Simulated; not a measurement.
# Bi2Li6, PBE: a self-consistent calculation at fixed positions

Program: an electronic-structure code (development build), plane waves with its own PAW datasets. The cell is a known structure type with other elements put in, at an estimated volume. It was generated, and needn't be a real material.

## Input

Lengths are in Å, energies in eV and positions fractional. Keys for the starting density, mixing and convergence are left out.

```yaml
crystal:
  lattice:
    - [4.751274, 0.0, 0.0]
    - [-2.375637, 4.114728, 0.0]
    - [0.0, 0.0, 8.397859]
  atoms:
    - { symbol: Bi, position: [0.3333, 0.6667, 0.25] }
    - { symbol: Bi, position: [0.6666, 0.3333, 0.75] }
    - { symbol: Li, position: [0.0, 0.0, 0.25] }
    - { symbol: Li, position: [0.0, 0.0, 0.75] }
    - { symbol: Li, position: [0.3333, 0.6667, 0.583] }
    - { symbol: Li, position: [0.6666, 0.3333, 0.083] }
    - { symbol: Li, position: [0.3333, 0.6667, 0.917] }
    - { symbol: Li, position: [0.6667, 0.3334, 0.417] }
kpoints:
  mp_grid: { grid: [5, 5, 2], shift: [0.0, 0.0, 0.5] }
magnetization:
  spin_polarized: false
scf:
  occupations: { method: fermi_dirac, width: 0.0386 }
  lower_state_search: "off"
hamiltonian:
  pseudopotentials: { kind: paw }
  xc: pbe
basis:
  ecutwfc: 420
```

## Result

- Free energy: -26025.4920 eV per cell, -3253.1865 eV per atom (its zero depends on the PAW datasets)
- Energy extrapolated to zero smearing: -26025.4920 eV per cell
- Valence electrons: 48
- k-points at the start of the run: 25
- Spin: not polarised

Electrons near each atom are the smooth valence density's integral over a sphere (radii in Å: Bi 1.40, Li 1.40). The spheres may overlap, only waves up to 11 Å⁻¹ are summed, and the values aren't ionic charges.

| Atom | Electrons |
|---|---|
| Bi 1 | 13.05 |
| Bi 2 | 13.05 |
| Li 3 | 2.71 |
| Li 4 | 2.71 |
| Li 5 | 2.60 |
| Li 6 | 2.60 |
| Li 7 | 2.60 |
| Li 8 | 2.60 |

Long-wave Fourier components of the smooth valence density, as the integral over the cell of the density times exp(-iG·r), in electrons:

| h k l | d, Å | Re | Im |
|---|---|---|---|
| 0 0 2 | 4.199 | -21.4 | 0.00 |
| 0 1 0 | 4.115 | -10.5 | 0.00 |
| 1 0 0 | 4.115 | -10.6 | 0.00 |
| 1 -1 0 | 4.115 | -10.6 | 0.00 |
| 0 1 1 | 3.695 | 13.3 | 0.00 |
| 0 1 -1 | 3.695 | -13.3 | 0.00 |
| 1 0 1 | 3.695 | -13.2 | -0.01 |
| 1 0 -1 | 3.695 | 13.2 | 0.00 |
| 1 -1 1 | 3.695 | 13.2 | 0.00 |
| 1 -1 -1 | 3.695 | -13.2 | 0.00 |
| 0 1 2 | 2.939 | 2.21 | 0.00 |
| 0 1 -2 | 2.939 | 2.22 | 0.00 |
| 1 0 2 | 2.939 | 2.22 | 0.00 |
| 1 0 -2 | 2.939 | 2.22 | 0.00 |

This state isn't known to be the ground state.
